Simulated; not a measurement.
# SmBPd3, PBEsol: a self-consistent calculation at fixed positions

Program: an electronic-structure code (development build), plane waves with its own PAW datasets. The cell is strained, with displaced atoms. It was generated, and needn't be a real material.

## Input

Lengths are in Å, energies in eV and positions fractional. Keys for the starting density, mixing and convergence are left out.

```yaml
crystal:
  lattice:
    - [4.114585, -0.03134, 0.100786]
    - [-0.03134, 4.092994, -0.009678]
    - [0.100786, -0.009678, 4.324404]
  atoms:
    - { symbol: Sm, position: [0.000794, 0.003784, 0.996452] }
    - { symbol: B, position: [0.492111, 0.479209, 0.501153] }
    - { symbol: Pd, position: [0.048901, 0.499734, 0.522044] }
    - { symbol: Pd, position: [0.483955, 0.970138, 0.484375] }
    - { symbol: Pd, position: [0.540064, 0.494472, 0.993413] }
kpoints:
  mp_grid: { grid: [5, 5, 4], shift: [0.5, 0.0, 0.5] }
magnetization:
  spin_polarized: false
scf:
  occupations: { method: fermi_dirac }
  lower_state_search: "off"
hamiltonian:
  pseudopotentials: { kind: paw }
  xc: pbesol
basis:
  ecutwfc: 420
```

## Result

- Free energy: -29014.8795 eV per cell, -5802.9759 eV per atom (its zero depends on the PAW datasets)
- Energy extrapolated to zero smearing: -29014.4498 eV per cell
- Valence electrons: 73
- k-points at the start of the run: 50
- Spin: not polarised

Electrons near each atom are the smooth valence density's integral over a sphere (radii in Å: Sm 1.40, B 1.15, Pd 1.40). The spheres may overlap, only waves up to 11 Å⁻¹ are summed, and the values aren't ionic charges.

| Atom | Electrons |
|---|---|
| Sm 1 | 13.88 |
| B 2 | 3.60 |
| Pd 3 | 17.79 |
| Pd 4 | 17.72 |
| Pd 5 | 17.59 |

Long-wave Fourier components of the smooth valence density, as its integral over the cell times exp(-iG·r), in electrons:

| h k l | d, Å | Re | Im |
|---|---|---|---|
| 0 0 1 | 4.321 | -4.78 | 1.45 |
| 1 0 0 | 4.111 | -5.08 | -2.35 |
| 0 1 0 | 4.093 | -5.14 | 1.60 |
| 1 0 1 | 3.052 | -0.41 | 10.2 |
| 0 1 -1 | 2.977 | -1.74 | 0.45 |
| 0 1 1 | 2.965 | -1.27 | -5.56 |
| 1 -1 0 | 2.922 | -1.53 | 1.32 |
| 1 0 -1 | 2.910 | -1.03 | 5.12 |
| 1 1 0 | 2.879 | -0.96 | -2.22 |
| 1 -1 1 | 2.463 | 33.7 | -6.09 |
| 1 1 1 | 2.430 | 32.6 | -2.40 |
| 1 -1 -1 | 2.380 | 32.8 | -6.30 |
| 1 1 -1 | 2.362 | 32.7 | -2.68 |
| 0 0 2 | 2.160 | 30.5 | 0.28 |

This state isn't known to be the ground state.
